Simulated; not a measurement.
# K4Ir2P4, PBE: a self-consistent calculation at fixed positions

Program: an electronic-structure code (development build), plane waves with its own PAW datasets. The cell is a known structure type with other elements put in, then strained and with its atoms displaced. It was generated, and needn't be a real material.

## Input

Lengths are in Å, energies in eV and positions fractional. Keys for the starting density, mixing and convergence are left out.

```yaml
crystal:
  lattice:
    - [6.562261, -0.046507, 0.024782]
    - [3.330487, -7.18422, 0.172594]
    - [-0.021753, 0.132501, -5.707107]
  atoms:
    - { symbol: K, position: [0.774363, 0.43808, 0.791977] }
    - { symbol: K, position: [0.21688, 0.564094, 0.267698] }
    - { symbol: K, position: [0.37114, 0.198472, 0.774636] }
    - { symbol: K, position: [0.632339, 0.772056, 0.226049] }
    - { symbol: Ir, position: [0.003439, 0.96069, 0.983444] }
    - { symbol: Ir, position: [0.045445, 0.941639, 0.548693] }
    - { symbol: P, position: [0.309346, 0.78097, 0.747383] }
    - { symbol: P, position: [0.740299, 0.177111, 0.195584] }
    - { symbol: P, position: [0.074991, 0.191545, 0.259295] }
    - { symbol: P, position: [0.942717, 0.78768, 0.756348] }
kpoints:
  mp_grid: { grid: [3, 3, 3], shift: [0.5, 0.0, 0.0] }
magnetization:
  spin_polarized: false
scf:
  occupations: { method: fermi_dirac, width: 0.1256 }
  lower_state_search: "off"
hamiltonian:
  pseudopotentials: { kind: paw }
  xc: pbe
basis:
  ecutwfc: 420
```

## Result

- Free energy: -33044.2876 eV per cell, -3304.4288 eV per atom (its zero depends on the PAW datasets)
- Energy extrapolated to zero smearing: -33044.1485 eV per cell
- Valence electrons: 90
- k-points at the start of the run: 14
- Spin: not polarised

Electrons near each atom are the smooth valence density's integral over a sphere (radii in Å: K 1.40, Ir 1.40, P 1.39). The spheres may overlap, only waves up to 11 Å⁻¹ are summed, and the values aren't ionic charges.

| Atom | Electrons |
|---|---|
| K 1 | 7.86 |
| K 2 | 7.88 |
| K 3 | 7.82 |
| K 4 | 7.82 |
| Ir 5 | 16.73 |
| Ir 6 | 16.63 |
| P 7 | 5.39 |
| P 8 | 4.81 |
| P 9 | 4.49 |
| P 10 | 5.96 |

Long-wave Fourier components of the smooth valence density, as its integral over the cell times exp(-iG·r), in electrons:

| h k l | d, Å | Re | Im |
|---|---|---|---|
| 0 1 0 | 7.155 | 23.7 | 10.2 |
| 1 1 0 | 5.996 | 25.3 | 3.30 |
| 1 0 0 | 5.934 | 26.9 | -4.46 |
| 0 0 1 | 5.703 | 5.06 | 5.94 |
| 0 1 -1 | 4.562 | -2.75 | -8.28 |
| 0 1 1 | 4.364 | 4.87 | 2.29 |
| 1 1 -1 | 4.186 | -2.94 | -4.63 |
| 1 0 1 | 4.137 | 0.77 | 10.4 |
| 1 0 -1 | 4.086 | -1.30 | 2.87 |
| 1 1 1 | 4.080 | 2.24 | 5.09 |
| 1 2 0 | 3.884 | 16.9 | 11.5 |
| 1 -1 0 | 3.833 | 19.6 | -10.4 |
| 0 2 0 | 3.577 | 8.68 | 9.75 |
| 2 1 0 | 3.281 | 36.9 | 1.93 |

This state isn't known to be the ground state.
